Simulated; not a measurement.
# Ti3Se2Cr2, PBE +U with spin-orbit coupling: a self-consistent calculation at fixed positions

Program: an electronic-structure code (development build), plane waves with its own PAW datasets. The cell is a known structure type with other elements put in, at an estimated volume. It was generated, and needn't be a real material.

## Input

Lengths are in Å, energies in eV and positions fractional. Keys for the starting density, mixing and convergence are left out.

```yaml
crystal:
  lattice:
    - [2.645301, 4.581791, 0.0]
    - [-2.645301, 4.581791, 0.0]
    - [0.0, -3.054524, 4.321241]
  atoms:
    - { symbol: Ti, position: [0.0, 0.0, 0.5], spin: 1, spin_axis: [0.0, -0.57722, 0.81659] }
    - { symbol: Ti, position: [0.5, 0.0, 0.5], spin: -1, spin_axis: [0.0, -0.57722, 0.81659] }
    - { symbol: Ti, position: [0.0, 0.5, 0.5], spin: 1, spin_axis: [0.0, -0.57722, 0.81659] }
    - { symbol: Se, position: [0.283, 0.283, 0.849] }
    - { symbol: Se, position: [0.717, 0.717, 0.151] }
    - { symbol: Cr, position: [0.5, 0.5, 0.5], spin: -3, spin_axis: [0.0, -0.57722, 0.81659] }
    - { symbol: Cr, position: [0.0, 0.0, 0.0], spin: 3, spin_axis: [0.0, -0.57722, 0.81659] }
kpoints:
  mp_grid: { grid: [4, 4, 4], shift: [0.0, 0.0, 0.0] }
magnetization:
  noncollinear: true
  spin_orbit: true
scf:
  occupations: { method: fermi_dirac }
hamiltonian:
  pseudopotentials: { kind: paw_fr }
  xc: pbe
  hubbard:
    projectors: all-electron-ortho-atomic
    sites: [{ species: Cr, l: d, u_eff: 4.21 }]
basis:
  ecutwfc: 420
```

## Result

- Free energy: -25181.8890 eV per cell, -3597.4127 eV per atom (its zero depends on the PAW datasets)
- Energy extrapolated to zero smearing: -25181.7811 eV per cell
- Valence electrons: 96
- k-points at the start of the run: 36
- Spin: spinor wavefunctions
- Total spin moment of the cell: about (0.0, 0.0, 0.2) μB

Electrons near each atom are the smooth valence density's integral over a sphere (radii in Å: Ti 1.40, Se 1.40, Cr 1.40). The spheres may overlap, only waves up to 11 Å⁻¹ are summed, and the values aren't ionic charges. The spin moments are the program's own, under a smooth weight round each atom that overlaps its neighbours', so an atom can show some of a neighbour's spin and they needn't add up to the total.

| Atom | Electrons | Spin moment (x, y, z), μB |
|---|---|---|
| Ti 1 | 12.06 | 0.00, 0.00, 0.02 |
| Ti 2 | 12.06 | 0.00, 0.00, 0.02 |
| Ti 3 | 12.06 | 0.00, 0.00, 0.02 |
| Se 4 | 15.92 | 0.00, 0.00, 0.00 |
| Se 5 | 15.92 | 0.00, 0.00, 0.00 |
| Cr 6 | 13.35 | 0.00, -0.02, -3.56 |
| Cr 7 | 13.34 | 0.00, 0.03, 3.65 |

Eigenvalues of the Hubbard occupation matrices (spin and orbital together):

- Cr 6 3d: 0.04 0.04 0.09 0.09 0.09 0.89 0.90 0.91 0.95 0.95
- Cr 7 3d: 0.04 0.04 0.06 0.06 0.09 0.90 0.90 0.93 0.95 0.95

Long-wave Fourier components of the smooth valence density, as its integral over the cell times exp(-iG·r), in electrons:

| h k l | d, Å | Re | Im |
|---|---|---|---|
| 0 0 1 | 4.321 | -12.8 | 0.00 |
| 0 1 0 | 4.320 | 3.92 | 0.00 |
| 1 0 0 | 4.320 | 3.92 | 0.00 |
| 1 1 -1 | 4.320 | 3.92 | 0.00 |
| 1 1 0 | 3.741 | -9.92 | 0.00 |
| 0 1 -1 | 3.741 | -9.92 | 0.00 |
| 1 0 -1 | 3.741 | -9.92 | 0.00 |
| 0 1 1 | 2.646 | 24.2 | 0.00 |
| 1 0 1 | 2.646 | 24.2 | 0.00 |
| 1 1 -2 | 2.646 | 24.2 | 0.00 |
| 1 -1 0 | 2.645 | 30.8 | 0.00 |
| 1 2 -1 | 2.645 | 30.8 | 0.00 |
| 2 1 -1 | 2.645 | 30.8 | 0.00 |
| 1 1 1 | 2.256 | -9.28 | 0.00 |

This state isn't known to be the ground state.
